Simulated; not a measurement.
# Ce2Cr2Ge6, PBE: a self-consistent calculation at fixed positions

Program: an electronic-structure code (development build), plane waves with its own PAW datasets. The cell is strained, with displaced atoms. It was generated, and needn't be a real material.

## Input

Lengths are in Å, energies in eV and positions fractional. Keys for the starting density, mixing and convergence are left out.

```yaml
crystal:
  lattice:
    - [6.087944, 0.006968, -0.083063]
    - [-3.037938, 5.180899, 0.033305]
    - [-0.077285, -0.008839, 5.733112]
  atoms:
    - { symbol: Ce, position: [0.327309, 0.655701, 0.760994] }
    - { symbol: Ce, position: [0.677292, 0.330239, 0.251901] }
    - { symbol: Cr, position: [0.021522, 0.014481, 0.979726] }
    - { symbol: Cr, position: [0.995429, 0.979435, 0.496875] }
    - { symbol: Ge, position: [0.185566, 0.389112, 0.25047] }
    - { symbol: Ge, position: [0.812762, 0.193531, 0.742393] }
    - { symbol: Ge, position: [0.610118, 0.815994, 0.254795] }
    - { symbol: Ge, position: [0.800808, 0.610849, 0.755412] }
    - { symbol: Ge, position: [0.196577, 0.822175, 0.254525] }
    - { symbol: Ge, position: [0.344978, 0.16966, 0.744783] }
kpoints:
  mp_grid: { grid: [4, 4, 3], shift: [0.5, 0.0, 0.0] }
magnetization:
  spin_polarized: false
scf:
  occupations: { method: fermi_dirac }
  lower_state_search: "off"
hamiltonian:
  pseudopotentials: { kind: paw }
  xc: pbe
basis:
  ecutwfc: 420
```

## Result

- Free energy: -45680.0215 eV per cell, -4568.0021 eV per atom (its zero depends on the PAW datasets)
- Energy extrapolated to zero smearing: -45679.7924 eV per cell
- Valence electrons: 136
- k-points at the start of the run: 24
- Spin: not polarised

Electrons near each atom are the smooth valence density's integral over a sphere (radii in Å: Ce 1.40, Cr 1.40, Ge 1.40). The spheres may overlap, only waves up to 11 Å⁻¹ are summed, and the values aren't ionic charges.

| Atom | Electrons |
|---|---|
| Ce 1 | 9.44 |
| Ce 2 | 9.42 |
| Cr 3 | 13.81 |
| Cr 4 | 13.77 |
| Ge 5 | 13.18 |
| Ge 6 | 13.17 |
| Ge 7 | 13.17 |
| Ge 8 | 13.19 |
| Ge 9 | 13.26 |
| Ge 10 | 13.36 |

Long-wave Fourier components of the smooth valence density, as its integral over the cell times exp(-iG·r), in electrons:

| h k l | d, Å | Re | Im |
|---|---|---|---|
| 0 0 1 | 5.731 | -0.92 | 1.32 |
| 1 0 0 | 5.254 | 17.6 | -3.38 |
| 1 -1 0 | 5.244 | 14.7 | -0.39 |
| 0 1 0 | 5.184 | 17.0 | 0.08 |
| 1 0 -1 | 3.922 | 12.9 | -5.05 |
| 1 -1 -1 | 3.912 | -14.5 | -3.84 |
| 0 1 -1 | 3.851 | -15.9 | -2.07 |
| 0 1 1 | 3.839 | 13.6 | -0.90 |
| 1 -1 1 | 3.828 | 15.1 | 4.97 |
| 1 0 1 | 3.826 | -13.2 | 1.01 |
| 2 -1 0 | 3.043 | 12.0 | -5.60 |
| 1 1 0 | 3.008 | 11.6 | -6.10 |
| 1 -2 0 | 3.002 | 12.3 | -3.65 |
| 0 0 2 | 2.866 | -46.7 | 3.69 |

This state isn't known to be the ground state.
